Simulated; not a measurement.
# Sc4Ga4In2, a composed functional: a self-consistent calculation at fixed positions

Program: an electronic-structure code (development build), plane waves with its own PAW datasets. The cell is a known structure type with other elements put in, at an estimated volume. It was generated, and needn't be a real material.

## Input

Lengths are in Å, energies in eV and positions fractional. Keys for the starting density, mixing and convergence are left out.

```yaml
crystal:
  lattice:
    - [7.303205, 0.0, 0.0]
    - [0.0, 7.303205, 0.0]
    - [0.0, 0.0, 3.996219]
  atoms:
    - { symbol: Sc, position: [0.17314, 0.67314, 0.5] }
    - { symbol: Sc, position: [0.32686, 0.17314, 0.5] }
    - { symbol: Sc, position: [0.82686, 0.32686, 0.5] }
    - { symbol: Sc, position: [0.67314, 0.82686, 0.5] }
    - { symbol: Ga, position: [0.37478, 0.87478, 0.0] }
    - { symbol: Ga, position: [0.12522, 0.37478, 0.0] }
    - { symbol: Ga, position: [0.62522, 0.12522, 0.0] }
    - { symbol: Ga, position: [0.87478, 0.62522, 0.0] }
    - { symbol: In, position: [0.0, 0.0, 0.0] }
    - { symbol: In, position: [0.5, 0.5, 0.0] }
kpoints:
  mp_grid: { grid: [3, 3, 5], shift: [0.0, 0.0, 0.0] }
magnetization:
  spin_polarized: false
scf:
  occupations: { method: gaussian, width: 0.0318 }
  lower_state_search: "off"
hamiltonian:
  pseudopotentials: { kind: paw }
  xc: { exchange: r2scan, correlation: pbesol }
basis:
  ecutwfc: 500
```

## Result

- Free energy: -35004.9322 eV per cell, -3500.4932 eV per atom (its zero depends on the PAW datasets)
- Energy extrapolated to zero smearing: -35004.9302 eV per cell
- Valence electrons: 122
- k-points at the start of the run: 9
- Spin: not polarised

Electrons near each atom are the smooth valence density's integral over a sphere (radii in Å: Sc 1.40, Ga 1.40, In 1.40). The spheres may overlap, only waves up to 11 Å⁻¹ are summed, and the values aren't ionic charges.

| Atom | Electrons |
|---|---|
| Sc 1 | 9.34 |
| Sc 2 | 9.34 |
| Sc 3 | 9.34 |
| Sc 4 | 9.34 |
| Ga 5 | 12.20 |
| Ga 6 | 12.20 |
| Ga 7 | 12.20 |
| Ga 8 | 12.20 |
| In 9 | 11.46 |
| In 10 | 11.46 |

Long-wave Fourier components of the smooth valence density, as its integral over the cell times exp(-iG·r), in electrons:

| h k l | d, Å | Re | Im |
|---|---|---|---|
| 1 1 0 | 5.164 | -9.14 | 0.00 |
| 1 -1 0 | 5.164 | -9.14 | 0.00 |
| 0 0 1 | 3.996 | 29.5 | 0.00 |
| 0 2 0 | 3.652 | 1.02 | 0.00 |
| 2 0 0 | 3.652 | 1.02 | 0.00 |
| 1 2 0 | 3.266 | 7.74 | 0.00 |
| 1 -2 0 | 3.266 | -7.74 | 0.00 |
| 2 1 0 | 3.266 | -7.74 | 0.00 |
| 2 -1 0 | 3.266 | 7.74 | 0.00 |
| 1 1 1 | 3.160 | 2.80 | 0.00 |
| 1 1 -1 | 3.160 | 2.80 | 0.00 |
| 1 -1 1 | 3.160 | 2.80 | 0.00 |
| 1 -1 -1 | 3.160 | 2.80 | 0.00 |
| 0 2 1 | 2.696 | 26.4 | 0.00 |

This state isn't known to be the ground state.
